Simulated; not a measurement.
# Lu2GeBr6, PBE0: a self-consistent calculation at fixed positions

Program: an electronic-structure code (development build), plane waves with its own PAW datasets. The cell is a known structure type with other elements put in, then strained and with its atoms displaced. It was generated, and needn't be a real material.

## Input

Lengths are in Å, energies in eV and positions fractional. Keys for the starting density, mixing and convergence are left out.

```yaml
crystal:
  lattice:
    - [0.019883, 5.269255, 5.194276]
    - [4.837178, -0.026014, 5.240172]
    - [4.781889, 5.259863, 0.029275]
  atoms:
    - { symbol: Lu, position: [0.216762, 0.232041, 0.268836] }
    - { symbol: Lu, position: [0.715803, 0.756557, 0.718417] }
    - { symbol: Ge, position: [0.041467, 0.020075, 0.967405] }
    - { symbol: Br, position: [0.741878, 0.262406, 0.256628] }
    - { symbol: Br, position: [0.227902, 0.815366, 0.229456] }
    - { symbol: Br, position: [0.217502, 0.809862, 0.711014] }
    - { symbol: Br, position: [0.75389, 0.216408, 0.734958] }
    - { symbol: Br, position: [0.302392, 0.203282, 0.776836] }
    - { symbol: Br, position: [0.799932, 0.766916, 0.246667] }
kpoints:
  mp_grid: { grid: [2, 2, 2], shift: [0, 0, 0] }
magnetization:
  spin_polarized: false
scf:
  occupations: { method: fermi_dirac }
hamiltonian:
  pseudopotentials: { kind: paw }
  xc: pbe0
basis:
  ecutwfc: 420
```

## Result

The hybrid ran on the mesh above. Its free energy and density were then corrected to a 3×3×3 mesh, by adding the change that a PBE run showed between the two meshes.

- Free energy: -50468.4148 eV per cell, -5607.6016 eV per atom (its zero depends on the PAW datasets)
- Valence electrons: 106
- k-points at the start of the run: 8
- Spin: not polarised

Electrons near each atom are the smooth valence density's integral over a sphere (radii in Å: Lu 1.40, Ge 1.40, Br 1.40). The spheres may overlap, only waves up to 11 Å⁻¹ are summed, and the values aren't ionic charges.

| Atom | Electrons |
|---|---|
| Lu 1 | 22.40 |
| Lu 2 | 22.41 |
| Ge 3 | 13.25 |
| Br 4 | 6.12 |
| Br 5 | 6.18 |
| Br 6 | 6.22 |
| Br 7 | 6.06 |
| Br 8 | 6.20 |
| Br 9 | 6.13 |

Long-wave Fourier components of the smooth valence density, as its integral over the cell times exp(-iG·r), in electrons:

| h k l | d, Å | Re | Im |
|---|---|---|---|
| 0 1 0 | 5.916 | 22.8 | -2.04 |
| 1 1 1 | 5.876 | 13.5 | -1.67 |
| 1 0 0 | 5.843 | 13.4 | -2.78 |
| 0 0 1 | 5.827 | 4.77 | 1.97 |
| 1 0 1 | 5.277 | -19.1 | -14.6 |
| 1 1 0 | 5.202 | -19.1 | -14.1 |
| 0 1 1 | 4.799 | -19.9 | -0.70 |
| 0 1 -1 | 3.711 | 39.3 | -5.84 |
| 2 1 1 | 3.699 | 36.2 | 18.1 |
| 1 -1 0 | 3.563 | 39.8 | -1.48 |
| 1 2 1 | 3.554 | 37.3 | 11.5 |
| 1 1 2 | 3.538 | 36.9 | 6.99 |
| 1 0 -1 | 3.501 | 37.9 | 2.77 |
| 1 -1 1 | 3.162 | 2.90 | -1.67 |

This state isn't known to be the ground state.
